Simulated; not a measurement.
# Sm2Cs2Cd2Se6, a composed functional: a self-consistent calculation at fixed positions

Program: an electronic-structure code (development build), plane waves with its own PAW datasets. The cell matches entry 4313791 of the Crystallography Open Database, at 1.004 times its volume per atom.

## Input

Lengths are in Å, energies in eV and positions fractional. Keys for the starting density, mixing and convergence are left out.

```yaml
crystal:
  lattice:
    - [4.304666, 0.0, 0.0]
    - [2.152333, -7.89913, 0.0]
    - [0.0, 0.0, -11.214459]
  atoms:
    - { symbol: Sm, position: [0.0, 0.0, 0.0] }
    - { symbol: Sm, position: [0.0, 0.0, 0.5] }
    - { symbol: Cs, position: [0.74249, 0.51502, 0.75] }
    - { symbol: Cs, position: [0.25751, 0.48498, 0.25] }
    - { symbol: Cd, position: [0.45927, 0.08146, 0.75] }
    - { symbol: Cd, position: [0.54073, 0.91854, 0.25] }
    - { symbol: Se, position: [0.37827, 0.24346, 0.9512] }
    - { symbol: Se, position: [0.62173, 0.75654, 0.4512] }
    - { symbol: Se, position: [0.62173, 0.75654, 0.0488] }
    - { symbol: Se, position: [0.37827, 0.24346, 0.5488] }
    - { symbol: Se, position: [0.06034, 0.87932, 0.75] }
    - { symbol: Se, position: [0.93966, 0.12068, 0.25] }
kpoints:
  mp_grid: { grid: [4, 3, 2], shift: [0.0, 0.0, 0.5] }
magnetization:
  spin_polarized: false
scf:
  occupations: { method: fermi_dirac, width: 0.0105 }
  lower_state_search: standard
hamiltonian:
  pseudopotentials: { kind: paw }
  xc: { exchange: r2scan, correlation: pbesol }
basis:
  ecutwfc: 500
```

## Result

- Free energy: -77397.9230 eV per cell, -6449.8269 eV per atom (its zero depends on the PAW datasets)
- Energy extrapolated to zero smearing: -77397.9200 eV per cell
- Valence electrons: 186
- k-points at the start of the run: 7
- Spin: not polarised

Electrons near each atom are the smooth valence density's integral over a sphere (radii in Å: Sm 1.40, Cs 1.40, Cd 1.40, Se 1.40). The spheres may overlap, only waves up to 11 Å⁻¹ are summed, and the values aren't ionic charges.

| Atom | Electrons |
|---|---|
| Sm 1 | 13.59 |
| Sm 2 | 13.59 |
| Cs 3 | 6.71 |
| Cs 4 | 6.71 |
| Cd 5 | 18.81 |
| Cd 6 | 18.81 |
| Se 7 | 15.12 |
| Se 8 | 15.12 |
| Se 9 | 15.12 |
| Se 10 | 15.12 |
| Se 11 | 15.17 |
| Se 12 | 15.17 |

Long-wave Fourier components of the smooth valence density, as its integral over the cell times exp(-iG·r), in electrons:

| h k l | d, Å | Re | Im |
|---|---|---|---|
| 0 1 0 | 7.899 | 70.5 | 0.00 |
| 0 1 1 | 6.458 | 13.9 | 0.00 |
| 0 1 -1 | 6.458 | -13.9 | 0.00 |
| 0 0 2 | 5.607 | -3.51 | 0.00 |
| 0 1 2 | 4.572 | -12.5 | 0.00 |
| 0 1 -2 | 4.572 | -12.5 | 0.00 |
| 1 0 0 | 4.153 | -22.6 | 0.00 |
| 1 1 0 | 4.153 | -22.6 | 0.00 |
| 0 2 0 | 3.950 | -2.64 | 0.00 |
| 1 0 1 | 3.895 | 18.8 | 0.00 |
| 1 0 -1 | 3.895 | -18.8 | 0.00 |
| 1 1 1 | 3.895 | -18.8 | 0.00 |
| 1 1 -1 | 3.895 | 18.8 | 0.00 |
| 0 2 1 | 3.725 | 3.96 | 0.00 |

This state isn't known to be the ground state.
